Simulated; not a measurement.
# Sr8F15N, PBE: a self-consistent calculation at fixed positions

Program: an electronic-structure code (development build), plane waves with its own PAW datasets. The cell is a crystal's, with a point defect. It was generated, and needn't be a real material.

## Input

Lengths are in Å, energies in eV and positions fractional. Keys for the starting density, mixing and convergence are left out.

```yaml
crystal:
  lattice:
    - [0.0, 5.82780628, 5.82780628]
    - [5.82780628, 0.0, 5.82780628]
    - [5.82780628, 5.82780628, 0.0]
  atoms:
    - { symbol: Sr, position: [0.0, 0.0, 0.0] }
    - { symbol: Sr, position: [0.0, 0.0, 0.5] }
    - { symbol: Sr, position: [0.0, 0.5, 0.0] }
    - { symbol: Sr, position: [0.0, 0.5, 0.5] }
    - { symbol: Sr, position: [0.5, 0.0, 0.0] }
    - { symbol: Sr, position: [0.5, 0.0, 0.5] }
    - { symbol: Sr, position: [0.5, 0.5, 0.0] }
    - { symbol: Sr, position: [0.5, 0.5, 0.5] }
    - { symbol: F, position: [0.125, 0.125, 0.125] }
    - { symbol: F, position: [0.125, 0.125, 0.625] }
    - { symbol: F, position: [0.125, 0.625, 0.125] }
    - { symbol: F, position: [0.125, 0.625, 0.625] }
    - { symbol: F, position: [0.625, 0.125, 0.125] }
    - { symbol: F, position: [0.625, 0.125, 0.625] }
    - { symbol: F, position: [0.625, 0.625, 0.125] }
    - { symbol: F, position: [0.625, 0.625, 0.625] }
    - { symbol: F, position: [0.375, 0.375, 0.375] }
    - { symbol: F, position: [0.375, 0.375, 0.875] }
    - { symbol: F, position: [0.375, 0.875, 0.375] }
    - { symbol: F, position: [0.375, 0.875, 0.875] }
    - { symbol: F, position: [0.875, 0.375, 0.375] }
    - { symbol: F, position: [0.875, 0.375, 0.875] }
    - { symbol: F, position: [0.875, 0.875, 0.375] }
    - { symbol: "N", position: [0.875, 0.875, 0.875], spin: 2.0 }
kpoints:
  mp_grid: { grid: [3, 3, 3], shift: [0.0, 0.0, 0.0] }
magnetization:
  spin_polarized: true
scf:
  occupations: { method: fermi_dirac, width: 0.012 }
hamiltonian:
  pseudopotentials: { kind: paw }
  xc: pbe
basis:
  ecutwfc: 420
```

## Result

- Free energy: -40907.1318 eV per cell, -1704.4638 eV per atom (its zero depends on the PAW datasets)
- Energy extrapolated to zero smearing: -40907.1318 eV per cell
- Valence electrons: 190
- k-points at the start of the run: 14 (the crystal's symmetry wasn't imposed)
- Spin: collinear
- Total spin moment of the cell: about 2.0 μB

Electrons near each atom are the smooth valence density's integral over a sphere (radii in Å: Sr 1.40, F 0.96, N 1.02). The spheres may overlap, only waves up to 11 Å⁻¹ are summed, and the values aren't ionic charges. The spin moments are the program's own, from other spheres that don't overlap.

| Atom | Electrons | Spin moment, μB |
|---|---|---|
| Sr 1 | 8.08 | 0.01 |
| Sr 2 | 8.08 | 0.01 |
| Sr 3 | 8.08 | 0.01 |
| Sr 4 | 8.05 | 0.00 |
| Sr 5 | 8.08 | 0.01 |
| Sr 6 | 8.05 | 0.00 |
| Sr 7 | 8.05 | 0.00 |
| Sr 8 | 8.05 | 0.00 |
| F 9 | 6.72 | 0.01 |
| F 10 | 6.72 | 0.02 |
| F 11 | 6.72 | 0.02 |
| F 12 | 6.72 | 0.00 |
| F 13 | 6.72 | 0.00 |
| F 14 | 6.72 | 0.02 |
| F 15 | 6.72 | 0.02 |
| F 16 | 6.72 | 0.00 |
| F 17 | 6.72 | 0.00 |
| F 18 | 6.72 | 0.00 |
| F 19 | 6.72 | 0.00 |
| F 20 | 6.72 | 0.00 |
| F 21 | 6.72 | 0.00 |
| F 22 | 6.72 | 0.00 |
| F 23 | 6.72 | 0.00 |
| N 24 | 4.45 | 1.57 |

Long-wave Fourier components of the smooth valence density, as its integral over the cell times exp(-iG·r), in electrons:

| h k l | d, Å | Re | Im |
|---|---|---|---|
| 0 0 1 | 6.729 | -1.46 | -1.47 |
| 0 1 0 | 6.729 | -1.46 | -1.47 |
| 1 0 0 | 6.729 | -1.46 | -1.47 |
| 1 1 1 | 6.729 | 1.46 | -1.47 |
| 0 1 1 | 5.828 | 0.00 | -2.19 |
| 1 0 1 | 5.828 | 0.00 | -2.07 |
| 1 1 0 | 5.828 | 0.00 | -2.07 |
| 1 2 1 | 4.121 | 2.20 | 0.00 |
| 2 1 1 | 4.121 | 2.05 | 0.00 |
| 0 1 -1 | 4.121 | -2.05 | 0.00 |
| 1 0 -1 | 4.121 | -2.20 | 0.00 |
| 1 1 2 | 4.121 | 2.20 | 0.00 |
| 1 -1 0 | 4.121 | -2.20 | 0.00 |
| 0 1 2 | 3.514 | 1.63 | -1.62 |

This state isn't known to be the ground state.
